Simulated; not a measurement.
# Si2S2Zr2, revPBE: a self-consistent calculation at fixed positions

Program: an electronic-structure code (development build), plane waves with its own PAW datasets. The cell matches entry 1538429 of the Crystallography Open Database, at 0.996 times its volume per atom.

## Input

Lengths are in Å, energies in eV and positions fractional. Keys for the starting density, mixing and convergence are left out.

```yaml
crystal:
  lattice:
    - [3.545486, 0.0, 0.0]
    - [0.0, 3.545486, 0.0]
    - [0.0, 0.0, 8.059739]
  atoms:
    - { symbol: Si, position: [0.0, 0.0, 0.0] }
    - { symbol: Si, position: [0.5, 0.5, 0.0] }
    - { symbol: S, position: [0.0, 0.5, 0.622] }
    - { symbol: S, position: [0.5, 0.0, 0.378] }
    - { symbol: Zr, position: [0.0, 0.5, 0.271] }
    - { symbol: Zr, position: [0.5, 0.0, 0.729] }
kpoints:
  mp_grid: { grid: [5, 5, 3], shift: [0.0, 0.0, 0.5] }
magnetization:
  spin_polarized: false
scf:
  occupations: { method: fermi_dirac, width: 0.0505 }
  lower_state_search: "off"
hamiltonian:
  pseudopotentials: { kind: paw }
  xc: revpbe
total_charge: -1
basis:
  ecutwfc: 420
```

## Result

- Free energy: -11456.4087 eV per cell, -1909.4015 eV per atom (its zero depends on the PAW datasets)
- Energy extrapolated to zero smearing: -11456.3988 eV per cell
- Valence electrons: 45
- k-points at the start of the run: 12
- Spin: not polarised

Electrons near each atom are the smooth valence density's integral over a sphere (radii in Å: Si 1.40, S 1.32, Zr 1.40). The spheres may overlap, only waves up to 11 Å⁻¹ are summed, and the values aren't ionic charges.

| Atom | Electrons |
|---|---|
| Si 1 | 3.74 |
| Si 2 | 3.74 |
| S 3 | 5.59 |
| S 4 | 5.59 |
| Zr 5 | 10.26 |
| Zr 6 | 10.26 |

Long-wave Fourier components of the smooth valence density, as its integral over the cell times exp(-iG·r), in electrons:

| h k l | d, Å | Re | Im |
|---|---|---|---|
| 0 0 1 | 8.060 | -3.72 | 0.00 |
| 0 0 2 | 4.030 | -10.9 | 0.00 |
| 0 1 1 | 3.245 | 0.00 | 8.71 |
| 0 1 -1 | 3.245 | 0.00 | -8.71 |
| 1 0 1 | 3.245 | 0.00 | -8.71 |
| 1 0 -1 | 3.245 | 0.00 | 8.71 |
| 0 0 3 | 2.687 | 8.09 | 0.00 |
| 0 1 2 | 2.662 | 0.00 | 1.66 |
| 0 1 -2 | 2.662 | 0.00 | -1.66 |
| 1 0 2 | 2.662 | 0.00 | -1.66 |
| 1 0 -2 | 2.662 | 0.00 | 1.66 |
| 1 1 0 | 2.507 | -11.9 | 0.00 |
| 1 -1 0 | 2.507 | -11.9 | 0.00 |
| 1 1 1 | 2.394 | 4.35 | 0.00 |

This state isn't known to be the ground state.
